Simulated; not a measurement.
# Sm3In3Mg3, r2SCAN: a self-consistent calculation at fixed positions

Program: an electronic-structure code (development build), plane waves with its own PAW datasets. The cell matches entry 7222788 of the Crystallography Open Database, at 1.049 times its volume per atom.

## Input

Lengths are in Å, energies in eV and positions fractional. Keys for the starting density, mixing and convergence are left out.

```yaml
crystal:
  lattice:
    - [3.86717, 6.698133, 0.0]
    - [-3.86717, 6.698133, 0.0]
    - [0.0, 0.0, 4.777959]
  atoms:
    - { symbol: Sm, position: [0.56823, 0.43177, 0.0] }
    - { symbol: Sm, position: [0.43177, 0.0, 0.0] }
    - { symbol: Sm, position: [0.0, 0.56823, 0.0] }
    - { symbol: In, position: [0.0, 0.0, 0.0] }
    - { symbol: Mg, position: [0.2428, 0.7572, 0.5] }
    - { symbol: Mg, position: [0.7572, 0.0, 0.5] }
    - { symbol: Mg, position: [0.0, 0.2428, 0.5] }
    - { symbol: In, position: [0.3333, 0.3334, 0.5] }
    - { symbol: In, position: [0.6667, 0.6666, 0.5] }
kpoints:
  mp_grid: { grid: [3, 3, 4], shift: [0.0, 0.0, 0.0] }
magnetization:
  spin_polarized: false
scf:
  occupations: { method: fermi_dirac }
  lower_state_search: standard
hamiltonian:
  pseudopotentials: { kind: paw }
  xc: r2scan
basis:
  ecutwfc: 500
```

## Result

- Free energy: -47378.3061 eV per cell, -5264.2562 eV per atom (its zero depends on the PAW datasets)
- Energy extrapolated to zero smearing: -47378.0044 eV per cell
- Valence electrons: 117
- k-points at the start of the run: 19 (the crystal's symmetry wasn't imposed)
- Spin: not polarised

Electrons near each atom are the smooth valence density's integral over a sphere (radii in Å: Sm 1.40, In 1.40, Mg 1.40). The spheres may overlap, only waves up to 11 Å⁻¹ are summed, and the values aren't ionic charges.

| Atom | Electrons |
|---|---|
| Sm 1 | 13.63 |
| Sm 2 | 13.63 |
| Sm 3 | 13.63 |
| In 4 | 11.55 |
| Mg 5 | 8.88 |
| Mg 6 | 8.88 |
| Mg 7 | 8.88 |
| In 8 | 11.62 |
| In 9 | 11.62 |

Long-wave Fourier components of the smooth valence density, as its integral over the cell times exp(-iG·r), in electrons:

| h k l | d, Å | Re | Im |
|---|---|---|---|
| 0 1 0 | 6.698 | -1.38 | 0.00 |
| 1 0 0 | 6.698 | -1.37 | 0.00 |
| 1 1 0 | 6.698 | -1.37 | 0.00 |
| 0 0 1 | 4.778 | 0.57 | 0.00 |
| 0 1 1 | 3.890 | 1.19 | 0.00 |
| 0 1 -1 | 3.890 | 1.19 | 0.00 |
| 1 0 1 | 3.890 | 1.18 | 0.00 |
| 1 0 -1 | 3.890 | 1.18 | 0.00 |
| 1 1 1 | 3.890 | 1.18 | 0.00 |
| 1 1 -1 | 3.890 | 1.18 | 0.00 |
| 1 -1 0 | 3.867 | 8.26 | -1.87 |
| 1 2 0 | 3.867 | 8.26 | -1.87 |
| 2 1 0 | 3.867 | 8.26 | 1.87 |
| 0 2 0 | 3.349 | 14.6 | 0.00 |

This state isn't known to be the ground state.
